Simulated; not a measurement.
# Be3S3CoAu3, r2SCAN +U: a self-consistent calculation at fixed positions

Program: an electronic-structure code (development build), plane waves with its own PAW datasets. The cell is a stack of two films. It was generated, and needn't be a real material.

## Input

Lengths are in Å, energies in eV and positions fractional. Keys for the starting density, mixing and convergence are left out.

```yaml
crystal:
  lattice:
    - [4.307534, -0.051426, 0.107891]
    - [-0.043205, 3.653618, -0.005389]
    - [0.238219, -0.014162, 9.461769]
  atoms:
    - { symbol: Be, position: [0.216358, 0.375802, 0.076895] }
    - { symbol: Be, position: [0.702546, 0.869878, 0.266922] }
    - { symbol: Be, position: [0.200038, 0.415261, 0.43889] }
    - { symbol: S, position: [0.450564, 0.880906, 0.094788] }
    - { symbol: S, position: [0.951965, 0.38209, 0.257162] }
    - { symbol: S, position: [0.439535, 0.890682, 0.433544] }
    - { symbol: Co, position: [0.930475, 0.939713, 0.891873], spin: -1.9 }
    - { symbol: Au, position: [0.917156, 0.44183, 0.682657] }
    - { symbol: Au, position: [0.42394, 0.447559, 0.880873] }
    - { symbol: Au, position: [0.418373, 0.923152, 0.690229] }
kpoints:
  mp_grid: { grid: [4, 5, 2], shift: [0.0, 0.5, 0.0] }
magnetization:
  spin_polarized: true
scf:
  occupations: { method: fermi_dirac }
  lower_state_search: "off"
hamiltonian:
  pseudopotentials: { kind: paw }
  xc: r2scan
  hubbard:
    projectors: all-electron-ortho-atomic
    sites: [{ species: Co, l: d, u_eff: 6.17 }]
basis:
  ecutwfc: 500
```

## Result

- Free energy: -47620.1500 eV per cell, -4762.0150 eV per atom (its zero depends on the PAW datasets)
- Valence electrons: 98
- Spin: collinear
- Total spin moment of the cell: about -1.8 μB

Electrons near each atom are the smooth valence density's integral over a sphere (radii in Å: Be 1.31, S 1.32, Co 1.39, Au 1.40). The spheres may overlap, only waves up to 11 Å⁻¹ are summed, and the values aren't ionic charges. The spin moments are the program's own, from other spheres that don't overlap.

| Atom | Electrons | Spin moment, μB |
|---|---|---|
| Be 1 | 2.88 | 0.01 |
| Be 2 | 2.77 | 0.00 |
| Be 3 | 2.21 | 0.01 |
| S 4 | 5.60 | 0.01 |
| S 5 | 5.65 | 0.00 |
| S 6 | 5.69 | 0.01 |
| Co 7 | 16.27 | -1.93 |
| Au 8 | 17.95 | 0.00 |
| Au 9 | 18.20 | 0.00 |
| Au 10 | 18.09 | 0.01 |

Eigenvalues of the Hubbard occupation matrices (spin up; spin down):

- Co 7 3d: 0.02 0.03 0.94 0.97 0.97; 0.97 0.98 0.98 0.99 0.99

Long-wave Fourier components of the smooth valence density, as its integral over the cell times exp(-iG·r), in electrons:

| h k l | d, Å | Re | Im |
|---|---|---|---|
| 0 0 1 | 9.453 | 10.9 | 41.7 |
| 0 0 2 | 4.726 | -16.8 | 7.48 |
| 1 0 0 | 4.303 | -3.57 | -3.13 |
| 1 0 1 | 3.992 | 0.96 | -1.26 |
| 1 0 -1 | 3.844 | -0.50 | 0.45 |
| 0 1 0 | 3.653 | 1.18 | 3.95 |
| 0 1 -1 | 3.410 | 2.78 | 1.15 |
| 0 1 1 | 3.405 | -0.30 | -0.66 |
| 1 0 2 | 3.264 | -2.44 | -1.67 |
| 0 0 3 | 3.151 | 8.20 | 8.96 |
| 1 0 -2 | 3.105 | -3.09 | -2.75 |
| 0 1 -2 | 2.893 | 4.16 | 0.81 |
| 0 1 2 | 2.887 | 4.31 | 3.47 |
| 1 -1 0 | 2.818 | -4.85 | 4.37 |

This state isn't known to be the ground state.
